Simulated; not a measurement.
# Ta4Ho2, LDA with spin-orbit coupling: a self-consistent calculation at fixed positions

Program: an electronic-structure code (development build), plane waves with its own PAW datasets. The cell is a known structure type with other elements put in, at an estimated volume. It was generated, and needn't be a real material.

## Input

Lengths are in Å, energies in eV and positions fractional. Keys for the starting density, mixing and convergence are left out.

```yaml
crystal:
  lattice:
    - [0.0, 3.99075415, 3.99075415]
    - [3.99075415, 0.0, 3.99075415]
    - [3.99075415, 3.99075415, 0.0]
  atoms:
    - { symbol: Ta, position: [0.625, 0.625, 0.625] }
    - { symbol: Ta, position: [0.125, 0.625, 0.625] }
    - { symbol: Ta, position: [0.625, 0.625, 0.125] }
    - { symbol: Ta, position: [0.625, 0.125, 0.625] }
    - { symbol: Ho, position: [0.0, 0.0, 0.0], spin: 4, spin_axis: [0.0, 0.70711, 0.70711] }
    - { symbol: Ho, position: [0.25, 0.25, 0.25], spin: 4, spin_axis: [0.0, 0.70711, 0.70711] }
kpoints:
  mp_grid: { grid: [4, 4, 4], shift: [0.0, 0.0, 0.0] }
magnetization:
  noncollinear: true
  spin_orbit: true
scf:
  occupations: { method: fermi_dirac }
hamiltonian:
  pseudopotentials: { kind: paw_fr }
  xc: lda
basis:
  ecutwfc: 420
```

## Result

- Free energy: -61039.7426 eV per cell, -10173.2904 eV per atom (its zero depends on the PAW datasets)
- Energy extrapolated to zero smearing: -61039.3586 eV per cell
- Valence electrons: 94
- k-points at the start of the run: 18
- Spin: spinor wavefunctions
- Total spin moment of the cell: about (0.0, 5.7, 5.7) μB

Electrons near each atom are the smooth valence density's integral over a sphere (radii in Å: Ta 1.40, Ho 1.40). The spheres may overlap, only waves up to 11 Å⁻¹ are summed, and the values aren't ionic charges. The spin moments are the program's own, under a smooth weight round each atom that overlaps its neighbours', so an atom can show some of a neighbour's spin and they needn't add up to the total.

| Atom | Electrons | Spin moment (x, y, z), μB |
|---|---|---|
| Ta 1 | 11.40 | 0.00, 0.06, 0.06 |
| Ta 2 | 11.40 | 0.00, 0.06, 0.06 |
| Ta 3 | 11.40 | 0.00, 0.06, 0.06 |
| Ta 4 | 11.40 | 0.00, 0.06, 0.06 |
| Ho 5 | 18.96 | 0.00, 2.47, 2.47 |
| Ho 6 | 18.96 | 0.00, 2.47, 2.47 |

Long-wave Fourier components of the smooth valence density, as its integral over the cell times exp(-iG·r), in electrons:

| h k l | d, Å | Re | Im |
|---|---|---|---|
| 0 0 1 | 4.608 | 3.40 | -3.40 |
| 0 1 0 | 4.608 | 3.40 | -3.40 |
| 1 0 0 | 4.608 | 3.40 | -3.40 |
| 1 1 1 | 4.608 | 3.40 | 3.40 |
| 0 1 -1 | 2.822 | 25.9 | 0.00 |
| 1 0 -1 | 2.822 | 25.9 | 0.00 |
| 1 1 2 | 2.822 | 25.9 | 0.00 |
| 1 2 1 | 2.822 | 25.9 | 0.00 |
| 1 -1 0 | 2.822 | 25.9 | 0.00 |
| 2 1 1 | 2.822 | 25.9 | 0.00 |
| 0 1 2 | 2.406 | 18.1 | 18.1 |
| 0 2 1 | 2.406 | 18.1 | 18.1 |
| 1 0 2 | 2.406 | 18.1 | 18.1 |
| 1 1 -1 | 2.406 | 18.1 | -18.1 |

This state isn't known to be the ground state. An open f shell has many self-consistent states, and a run often ends in a higher one.
